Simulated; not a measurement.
# AgNd, a composed functional: a self-consistent calculation at fixed positions

Program: an electronic-structure code (development build), plane waves with its own PAW datasets. The cell is a known structure type with other elements put in, at an estimated volume. It was generated, and needn't be a real material.

## Input

Lengths are in Å, energies in eV and positions fractional. Keys for the starting density, mixing and convergence are left out.

```yaml
crystal:
  lattice:
    - [3.629434, 0.0, 0.0]
    - [0.0, 3.629434, 0.0]
    - [0.0, 0.0, 3.629434]
  atoms:
    - { symbol: Ag, position: [0.0, 0.0, 0.0] }
    - { symbol: Nd, position: [0.5, 0.5, 0.5] }
kpoints:
  mp_grid: { grid: [3, 3, 3], shift: [0, 0, 0] }
magnetization:
  spin_polarized: false
scf:
  occupations: { method: fermi_dirac }
hamiltonian:
  pseudopotentials: { kind: paw }
  xc: { exchange: pbe, correlation: pbe, exx: { coeff: 0.382 } }
basis:
  ecutwfc: 420
```

## Result

The hybrid ran on the mesh above. Its free energy and density were then corrected to a 5×5×5 mesh, by adding the change that a PBE run showed between the two meshes.

- Free energy: -14923.9551 eV per cell, -7461.9776 eV per atom (its zero depends on the PAW datasets)
- Valence electrons: 33
- Spin: not polarised

Electrons near each atom are the smooth valence density's integral over a sphere (radii in Å: Ag 1.40, Nd 1.40). The spheres may overlap, only waves up to 11 Å⁻¹ are summed, and the values aren't ionic charges.

| Atom | Electrons |
|---|---|
| Ag 1 | 18.22 |
| Nd 2 | 11.56 |

Long-wave Fourier components of the smooth valence density, as its integral over the cell times exp(-iG·r), in electrons:

| h k l | d, Å | Re | Im |
|---|---|---|---|
| 0 0 1 | 3.629 | 6.28 | 0.00 |
| 0 1 0 | 3.629 | 6.25 | 0.00 |
| 1 0 0 | 3.629 | 6.28 | 0.00 |
| 0 1 1 | 2.566 | 16.3 | 0.00 |
| 0 1 -1 | 2.566 | 16.4 | 0.00 |
| 1 0 1 | 2.566 | 16.4 | 0.00 |
| 1 0 -1 | 2.566 | 16.4 | 0.00 |
| 1 1 0 | 2.566 | 16.3 | 0.00 |
| 1 -1 0 | 2.566 | 16.3 | 0.00 |
| 1 1 1 | 2.095 | 5.14 | 0.00 |
| 1 1 -1 | 2.095 | 5.15 | 0.00 |
| 1 -1 1 | 2.095 | 5.17 | 0.00 |
| 1 -1 -1 | 2.095 | 5.11 | 0.00 |
| 0 0 2 | 1.815 | 9.62 | 0.00 |

A later search on this cell and these settings reached a lower state, so the state above isn't the ground state.
